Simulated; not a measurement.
# Ga2MnCo, HSE06: a self-consistent calculation at fixed positions

Program: an electronic-structure code (development build), plane waves with its own PAW datasets. The cell is strained, with displaced atoms. It was generated, and needn't be a real material.

## Input

Lengths are in Å, energies in eV and positions fractional. Keys for the starting density, mixing and convergence are left out.

```yaml
crystal:
  lattice:
    - [0.013972, 3.00358, 2.922784]
    - [2.797043, 0.156026, 2.780729]
    - [2.955104, 3.019586, -0.002035]
  atoms:
    - { symbol: Ga, position: [0.25365, 0.373394, 0.195701] }
    - { symbol: Ga, position: [0.776359, 0.741852, 0.716229] }
    - { symbol: Mn, position: [0.509106, 0.595902, 0.473476], spin: 4.5 }
    - { symbol: Co, position: [0.972521, 0.000343, 0.942825], spin: 3.0 }
kpoints:
  mp_grid: { grid: [5, 6, 5], shift: [0, 0, 0] }
magnetization:
  spin_polarized: true
scf:
  occupations: { method: fermi_dirac }
hamiltonian:
  pseudopotentials: { kind: paw }
  xc: hse06
basis:
  ecutwfc: 420
```

## Result

- Free energy: -16587.7348 eV per cell, -4146.9337 eV per atom (its zero depends on the PAW datasets)
- Energy extrapolated to zero smearing: -16587.7215 eV per cell
- Valence electrons: 58
- k-points at the start of the run: 76
- Spin: collinear
- Total spin moment of the cell: about 4.6 μB

Electrons near each atom are the smooth valence density's integral over a sphere (radii in Å: Ga 1.40, Mn 1.40, Co 1.39). The spheres may overlap, only waves up to 11 Å⁻¹ are summed, and the values aren't ionic charges. The spin moments are the program's own, from other spheres that don't overlap.

| Atom | Electrons | Spin moment, μB |
|---|---|---|
| Ga 1 | 12.97 | -0.04 |
| Ga 2 | 12.73 | -0.07 |
| Mn 3 | 14.91 | 3.43 |
| Co 4 | 17.43 | 1.25 |

Long-wave Fourier components of the smooth valence density, as its integral over the cell times exp(-iG·r), in electrons:

| h k l | d, Å | Re | Im |
|---|---|---|---|
| 0 0 1 | 3.396 | 2.81 | 3.25 |
| 1 1 1 | 3.389 | 7.02 | 11.2 |
| 1 0 0 | 3.373 | 3.51 | 2.83 |
| 0 1 0 | 3.155 | -2.84 | 8.79 |
| 1 0 1 | 2.927 | 3.50 | 4.26 |
| 0 1 1 | 2.862 | 4.11 | 1.48 |
| 1 1 0 | 2.847 | 5.13 | 3.29 |
| 1 1 2 | 2.112 | 27.8 | 6.63 |
| 2 1 1 | 2.095 | 27.8 | -1.45 |
| 1 0 -1 | 2.074 | 30.6 | -8.73 |
| 0 1 -1 | 1.991 | 24.1 | -15.8 |
| 1 -1 0 | 1.987 | 27.4 | 8.70 |
| 1 2 1 | 1.968 | 20.4 | -7.22 |
| 2 1 2 | 1.804 | -3.77 | 10.1 |

This state isn't known to be the ground state.
